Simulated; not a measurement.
# Mo6Sb2, PBE: a self-consistent calculation at fixed positions

Program: an electronic-structure code (development build), plane waves with its own PAW datasets. The cell is a known structure type with other elements put in, then strained and with its atoms displaced. It was generated, and needn't be a real material.

## Input

Lengths are in Å, energies in eV and positions fractional. Keys for the starting density, mixing and convergence are left out.

```yaml
crystal:
  lattice:
    - [5.186532, 0.034401, 0.112288]
    - [0.034401, 5.223644, 0.014559]
    - [0.112288, 0.014559, 5.322272]
  atoms:
    - { symbol: Mo, position: [0.262287, 0.002008, 0.4478] }
    - { symbol: Mo, position: [0.543315, 0.741486, 0.9678] }
    - { symbol: Mo, position: [0.707131, 0.018367, 0.501999] }
    - { symbol: Mo, position: [0.533083, 0.246908, 0.014289] }
    - { symbol: Mo, position: [0.97679, 0.48114, 0.72726] }
    - { symbol: Mo, position: [0.98729, 0.522486, 0.256795] }
    - { symbol: Sb, position: [0.032001, 0.969204, 0.9691] }
    - { symbol: Sb, position: [0.467126, 0.471027, 0.505433] }
kpoints:
  mp_grid: { grid: [4, 4, 4], shift: [0.5, 0.0, 0.0] }
magnetization:
  spin_polarized: false
scf:
  occupations: { method: fermi_dirac }
  lower_state_search: "off"
hamiltonian:
  pseudopotentials: { kind: paw }
  xc: pbe
basis:
  ecutwfc: 420
```

## Result

- Free energy: -42702.4553 eV per cell, -5337.8069 eV per atom (its zero depends on the PAW datasets)
- Energy extrapolated to zero smearing: -42702.3407 eV per cell
- Valence electrons: 114
- k-points at the start of the run: 32
- Spin: not polarised

Electrons near each atom are the smooth valence density's integral over a sphere (radii in Å: Mo 1.40, Sb 1.40). The spheres may overlap, only waves up to 11 Å⁻¹ are summed, and the values aren't ionic charges.

| Atom | Electrons |
|---|---|
| Mo 1 | 12.83 |
| Mo 2 | 12.70 |
| Mo 3 | 12.80 |
| Mo 4 | 12.68 |
| Mo 5 | 12.71 |
| Mo 6 | 12.64 |
| Sb 7 | 13.31 |
| Sb 8 | 13.43 |

Long-wave Fourier components of the smooth valence density, as its integral over the cell times exp(-iG·r), in electrons:

| h k l | d, Å | Re | Im |
|---|---|---|---|
| 0 0 1 | 5.319 | -2.02 | 0.41 |
| 0 1 0 | 5.223 | -0.29 | -1.08 |
| 1 0 0 | 5.183 | -3.38 | 2.63 |
| 1 0 1 | 3.794 | -0.06 | 4.86 |
| 0 1 1 | 3.736 | 2.74 | 3.63 |
| 0 1 -1 | 3.717 | 4.04 | 6.36 |
| 1 1 0 | 3.703 | -1.06 | 1.94 |
| 1 -1 0 | 3.655 | -1.82 | -6.92 |
| 1 0 -1 | 3.635 | 7.14 | 3.41 |
| 1 1 1 | 3.089 | 5.80 | -1.34 |
| 1 -1 1 | 3.050 | -0.83 | -1.12 |
| 1 1 -1 | 2.992 | 1.64 | -5.40 |
| 1 -1 -1 | 2.976 | 10.3 | -6.15 |
| 0 0 2 | 2.659 | 27.1 | 6.56 |

This state isn't known to be the ground state.
